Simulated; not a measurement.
# SeBeO4Na4Cd2Pb2, r2SCAN: a self-consistent calculation at fixed positions

Program: an electronic-structure code (development build), plane waves with its own PAW datasets. The cell is a stack of two films. It was generated, and needn't be a real material.

## Input

Lengths are in Å, energies in eV and positions fractional. Keys for the starting density, mixing and convergence are left out.

```yaml
crystal:
  lattice:
    - [5.232987, 0.122351, -0.147779]
    - [2.408028, -4.315098, -0.090118]
    - [-0.394143, 0.05986, 13.104755]
  atoms:
    - { symbol: Se, position: [0.690015, 0.647874, 0.205888] }
    - { symbol: Be, position: [0.049667, 0.957816, 0.1523] }
    - { symbol: O, position: [0.113216, 0.820288, 0.056954] }
    - { symbol: O, position: [0.94706, 0.71382, 0.220875] }
    - { symbol: O, position: [0.411483, 0.911852, 0.182705] }
    - { symbol: O, position: [0.8438, 0.325497, 0.139374] }
    - { symbol: Na, position: [0.232847, 0.118288, 0.49445] }
    - { symbol: Na, position: [0.589942, 0.466466, 0.850662] }
    - { symbol: Cd, position: [0.554638, 0.470183, 0.58626] }
    - { symbol: Cd, position: [0.936054, 0.794446, 0.938511] }
    - { symbol: Pb, position: [0.590944, 0.44667, 0.338557] }
    - { symbol: Pb, position: [0.924708, 0.802165, 0.688523] }
    - { symbol: Na, position: [0.926969, 0.794238, 0.422639] }
    - { symbol: Na, position: [0.24116, 0.148993, 0.764519] }
kpoints:
  mp_grid: { grid: [4, 4, 2], shift: [0.5, 0.0, 0.5] }
magnetization:
  spin_polarized: false
scf:
  occupations: { method: fermi_dirac }
  lower_state_search: "off"
hamiltonian:
  pseudopotentials: { kind: paw }
  xc: r2scan
basis:
  ecutwfc: 500
```

## Result

- Free energy: -54170.0977 eV per cell, -3869.2927 eV per atom (its zero depends on the PAW datasets)
- Energy extrapolated to zero smearing: -54170.0274 eV per cell
- Valence electrons: 146
- k-points at the start of the run: 16
- Spin: not polarised

Electrons near each atom are the smooth valence density's integral over a sphere (radii in Å: Se 1.40, Be 1.31, O 0.95, Na 1.40, Cd 1.40, Pb 1.40). The spheres may overlap, only waves up to 11 Å⁻¹ are summed, and the values aren't ionic charges.

| Atom | Electrons |
|---|---|
| Se 1 | 19.29 |
| Be 2 | 4.59 |
| O 3 | 5.93 |
| O 4 | 6.05 |
| O 5 | 6.16 |
| O 6 | 5.89 |
| Na 7 | 8.26 |
| Na 8 | 8.23 |
| Cd 9 | 18.66 |
| Cd 10 | 19.17 |
| Pb 11 | 12.37 |
| Pb 12 | 12.05 |
| Na 13 | 8.31 |
| Na 14 | 8.30 |

Long-wave Fourier components of the smooth valence density, as its integral over the cell times exp(-iG·r), in electrons:

| h k l | d, Å | Re | Im |
|---|---|---|---|
| 0 0 1 | 13.088 | -3.20 | -4.49 |
| 0 0 2 | 6.544 | -8.61 | -9.04 |
| 1 0 0 | 4.625 | 5.69 | 26.4 |
| 1 0 -1 | 4.426 | 8.87 | -0.41 |
| 0 1 0 | 4.370 | -16.8 | 31.9 |
| 0 0 3 | 4.363 | -10.7 | 19.7 |
| 1 1 0 | 4.344 | 14.6 | 1.74 |
| 1 0 1 | 4.299 | 34.5 | 9.10 |
| 1 1 -1 | 4.191 | 11.3 | 1.68 |
| 0 1 -1 | 4.159 | 1.01 | 12.1 |
| 0 1 1 | 4.131 | 20.8 | 25.0 |
| 1 1 1 | 4.057 | -25.5 | 12.3 |
| 1 0 -2 | 3.862 | 10.8 | -18.0 |
| 1 1 -2 | 3.713 | 30.2 | 19.5 |

This state isn't known to be the ground state.
